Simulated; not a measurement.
# Sn3Au3Mg3, r2SCAN: a self-consistent calculation at fixed positions

Program: an electronic-structure code (development build), plane waves with its own PAW datasets. The cell is a slab in vacuum. It was generated, and needn't be a real material.

## Input

Lengths are in Å, energies in eV and positions fractional. Keys for the starting density, mixing and convergence are left out.

```yaml
crystal:
  lattice:
    - [4.656317, 0.0, 0.0]
    - [-2.320373, -3.969095, 0.0]
    - [0.0, 0.0, 26.40658697]
  atoms:
    - { symbol: Sn, position: [0.933323, 0.09609, 0.32188938] }
    - { symbol: Sn, position: [0.597719, 0.411659, 0.467526] }
    - { symbol: Sn, position: [0.258433, 0.741084, 0.60543919] }
    - { symbol: Au, position: [0.596265, 0.417558, 0.35812717] }
    - { symbol: Au, position: [0.241479, 0.719561, 0.49973853] }
    - { symbol: Au, position: [0.916114, 0.069161, 0.64015188] }
    - { symbol: Mg, position: [0.258829, 0.756301, 0.39169604] }
    - { symbol: Mg, position: [0.905403, 0.072497, 0.5351457] }
    - { symbol: Mg, position: [0.57358, 0.399795, 0.67811062] }
kpoints:
  mp_grid: { grid: [5, 5, 1], shift: [0.0, 0.5, 0.0] }
magnetization:
  spin_polarized: false
scf:
  occupations: { method: fermi_dirac }
  lower_state_search: "off"
hamiltonian:
  pseudopotentials: { kind: paw }
  xc: r2scan
efield:
  axis: 3
  dipole_correction: true
  amplitude: -0.171
basis:
  ecutwfc: 500
```

## Result

- Free energy: -63387.5940 eV per cell, -7043.0660 eV per atom (its zero depends on the PAW datasets)
- Energy extrapolated to zero smearing: -63387.5149 eV per cell
- Valence electrons: 129
- k-points at the start of the run: 13
- Spin: not polarised

Electrons near each atom are the smooth valence density's integral over a sphere (radii in Å: Sn 1.40, Au 1.40, Mg 1.40). The spheres may overlap, only waves up to 11 Å⁻¹ are summed, and the values aren't ionic charges.

| Atom | Electrons |
|---|---|
| Sn 1 | 12.12 |
| Sn 2 | 12.24 |
| Sn 3 | 12.24 |
| Au 4 | 17.93 |
| Au 5 | 18.01 |
| Au 6 | 17.93 |
| Mg 7 | 8.87 |
| Mg 8 | 8.89 |
| Mg 9 | 8.74 |

Long-wave Fourier components of the smooth valence density, as its integral over the cell times exp(-iG·r), in electrons:

| h k l | d, Å | Re | Im |
|---|---|---|---|
| 0 0 1 | 26.407 | -95.1 | -2.04 |
| 0 0 2 | 13.203 | 23.2 | 0.53 |
| 0 0 3 | 8.802 | 27.2 | 3.02 |
| 0 0 4 | 6.602 | -24.3 | -3.81 |
| 0 0 5 | 5.281 | -12.9 | 0.01 |
| 0 0 6 | 4.401 | 42.9 | 4.97 |
| 1 0 0 | 4.020 | 0.88 | 0.88 |
| 1 -1 0 | 4.013 | -1.02 | 1.24 |
| 1 0 1 | 3.974 | 2.86 | 12.7 |
| 1 0 -1 | 3.974 | -2.40 | -2.02 |
| 0 1 0 | 3.969 | -1.93 | -0.18 |
| 1 -1 1 | 3.967 | -1.71 | -1.59 |
| 1 -1 -1 | 3.967 | 16.8 | 0.33 |
| 0 1 1 | 3.925 | -0.19 | 2.71 |

This state isn't known to be the ground state.
